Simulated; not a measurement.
# KC4H12, r2SCAN: a self-consistent calculation at fixed positions

Program: an electronic-structure code (development build), plane waves with its own PAW datasets. The system is an isolated atom, molecule or cluster in a periodic box.

## Input

Lengths are in Å, energies in eV and positions fractional. Keys for the starting density, mixing and convergence are left out.

```yaml
crystal:
  lattice:
    - [16.421254, 0.0, 0.0]
    - [0.0, 16.421254, 0.0]
    - [0.0, 0.0, 16.421254]
  atoms:
    - { symbol: K, position: [0.5, 0.5, 0.5] }
    - { symbol: C, position: [0.588343509, 0.588343509, 0.588343509] }
    - { symbol: H, position: [0.575409674, 0.575409674, 0.652150953] }
    - { symbol: H, position: [0.652150953, 0.575409674, 0.575409674] }
    - { symbol: H, position: [0.575409674, 0.652150953, 0.575409674] }
    - { symbol: C, position: [0.588343509, 0.411656491, 0.411656491] }
    - { symbol: H, position: [0.626570527, 0.373429473, 0.450170752] }
    - { symbol: H, position: [0.549829248, 0.373429473, 0.373429473] }
    - { symbol: H, position: [0.626570527, 0.450170752, 0.373429473] }
    - { symbol: C, position: [0.411656491, 0.588343509, 0.411656491] }
    - { symbol: H, position: [0.373429473, 0.626570527, 0.450170752] }
    - { symbol: H, position: [0.450170752, 0.626570527, 0.373429473] }
    - { symbol: H, position: [0.373429473, 0.549829248, 0.373429473] }
    - { symbol: C, position: [0.411656491, 0.411656491, 0.588343509] }
    - { symbol: H, position: [0.424590326, 0.424590326, 0.652150953] }
    - { symbol: H, position: [0.347849047, 0.424590326, 0.575409674] }
    - { symbol: H, position: [0.424590326, 0.347849047, 0.575409674] }
kpoints:
  mp_grid: { grid: [1, 1, 1], shift: [0.0, 0.0, 0.0] }
magnetization:
  spin_polarized: false
scf:
  occupations: { method: fermi_dirac }
  lower_state_search: "off"
hamiltonian:
  pseudopotentials: { kind: paw }
  xc: r2scan
total_charge: 1
basis:
  ecutwfc: 500
```

## Result

- Free energy: -2728.3280 eV per cell, -160.4899 eV per atom (its zero depends on the PAW datasets)
- Energy extrapolated to zero smearing: -2728.1316 eV per cell
- Valence electrons: 36
- k-points at the start of the run: 1
- Spin: not polarised

Electrons near each atom are the smooth valence density's integral over a sphere (radii in Å: K 1.40, C 1.06, H 0.66). The spheres may overlap, only waves up to 11 Å⁻¹ are summed, and the values aren't ionic charges.

| Atom | Electrons |
|---|---|
| K 1 | 7.96 |
| C 2 | 4.22 |
| H 3 | 0.86 |
| H 4 | 0.86 |
| H 5 | 0.86 |
| C 6 | 4.22 |
| H 7 | 0.86 |
| H 8 | 0.86 |
| H 9 | 0.86 |
| C 10 | 4.22 |
| H 11 | 0.86 |
| H 12 | 0.86 |
| H 13 | 0.86 |
| C 14 | 4.22 |
| H 15 | 0.86 |
| H 16 | 0.86 |
| H 17 | 0.86 |

Long-wave Fourier components of the smooth valence density, as its integral over the cell times exp(-iG·r), in electrons:

| h k l | d, Å | Re | Im |
|---|---|---|---|
| 0 0 1 | 16.421 | -30.7 | -0.01 |
| 0 1 0 | 16.421 | -30.7 | 0.00 |
| 1 0 0 | 16.421 | -30.7 | 0.00 |
| 0 1 1 | 11.612 | 26.2 | 0.00 |
| 0 1 -1 | 11.612 | 26.2 | 0.00 |
| 1 0 1 | 11.612 | 26.2 | 0.00 |
| 1 0 -1 | 11.612 | 26.2 | 0.00 |
| 1 1 0 | 11.612 | 26.2 | 0.00 |
| 1 -1 0 | 11.612 | 26.2 | 0.00 |
| 1 1 1 | 9.481 | -22.6 | -3.96 |
| 1 1 -1 | 9.481 | -22.6 | 3.96 |
| 1 -1 1 | 9.481 | -22.5 | 4.01 |
| 1 -1 -1 | 9.481 | -22.5 | -4.01 |
| 0 0 2 | 8.211 | 17.6 | 0.03 |

This state isn't known to be the ground state.
